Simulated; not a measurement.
# Cs2CaCl6Na, a composed functional: a self-consistent calculation at fixed positions

Program: an electronic-structure code (development build), plane waves with its own PAW datasets. The cell is a known structure type with other elements put in, at an estimated volume. It was generated, and needn't be a real material.

## Input

Lengths are in Å, energies in eV and positions fractional. Keys for the starting density, mixing and convergence are left out.

```yaml
crystal:
  lattice:
    - [0.0, 5.31994, 5.31994]
    - [5.31994, 0.0, 5.31994]
    - [5.31994, 5.31994, 0.0]
  atoms:
    - { symbol: Cs, position: [0.25, 0.25, 0.25] }
    - { symbol: Cs, position: [0.75, 0.75, 0.75] }
    - { symbol: Ca, position: [0.0, 0.0, 0.0] }
    - { symbol: Cl, position: [0.7561, 0.2439, 0.2439] }
    - { symbol: Cl, position: [0.2439, 0.7561, 0.2439] }
    - { symbol: Cl, position: [0.2439, 0.7561, 0.7561] }
    - { symbol: Cl, position: [0.7561, 0.2439, 0.7561] }
    - { symbol: Cl, position: [0.2439, 0.2439, 0.7561] }
    - { symbol: Cl, position: [0.7561, 0.7561, 0.2439] }
    - { symbol: Na, position: [0.5, 0.5, 0.5] }
kpoints:
  mp_grid: { grid: [3, 3, 3], shift: [0.0, 0.0, 0.0] }
magnetization:
  spin_polarized: false
scf:
  occupations: { method: fermi_dirac }
  lower_state_search: "off"
hamiltonian:
  pseudopotentials: { kind: paw }
  xc: { exchange: r2scan, correlation: pbesol }
basis:
  ecutwfc: 500
```

## Result

- Free energy: -21248.1778 eV per cell, -2124.8178 eV per atom (its zero depends on the PAW datasets)
- Energy extrapolated to zero smearing: -21248.0385 eV per cell
- Valence electrons: 79
- k-points at the start of the run: 4
- Spin: not polarised

Electrons near each atom are the smooth valence density's integral over a sphere (radii in Å: Cs 1.40, Ca 1.40, Cl 1.28, Na 1.40). The spheres may overlap, only waves up to 11 Å⁻¹ are summed, and the values aren't ionic charges.

| Atom | Electrons |
|---|---|
| Cs 1 | 6.68 |
| Cs 2 | 6.68 |
| Ca 3 | 8.61 |
| Cl 4 | 6.23 |
| Cl 5 | 6.23 |
| Cl 6 | 6.23 |
| Cl 7 | 6.23 |
| Cl 8 | 6.23 |
| Cl 9 | 6.23 |
| Na 10 | 8.30 |

Long-wave Fourier components of the smooth valence density, as its integral over the cell times exp(-iG·r), in electrons:

| h k l | d, Å | Re | Im |
|---|---|---|---|
| 0 0 1 | 6.143 | 1.58 | 0.00 |
| 0 1 0 | 6.143 | 1.58 | 0.00 |
| 1 0 0 | 6.143 | 1.58 | 0.00 |
| 1 1 1 | 6.143 | 1.58 | 0.00 |
| 0 1 1 | 5.320 | 15.2 | 0.00 |
| 1 0 1 | 5.320 | 15.2 | 0.00 |
| 1 1 0 | 5.320 | 15.2 | 0.00 |
| 0 1 -1 | 3.762 | 13.3 | 0.00 |
| 1 0 -1 | 3.762 | 13.3 | 0.00 |
| 1 1 2 | 3.762 | 13.3 | 0.00 |
| 1 2 1 | 3.762 | 13.3 | 0.00 |
| 1 -1 0 | 3.762 | 13.3 | 0.00 |
| 2 1 1 | 3.762 | 13.3 | 0.00 |
| 0 1 2 | 3.208 | -1.20 | 0.00 |

This state isn't known to be the ground state.
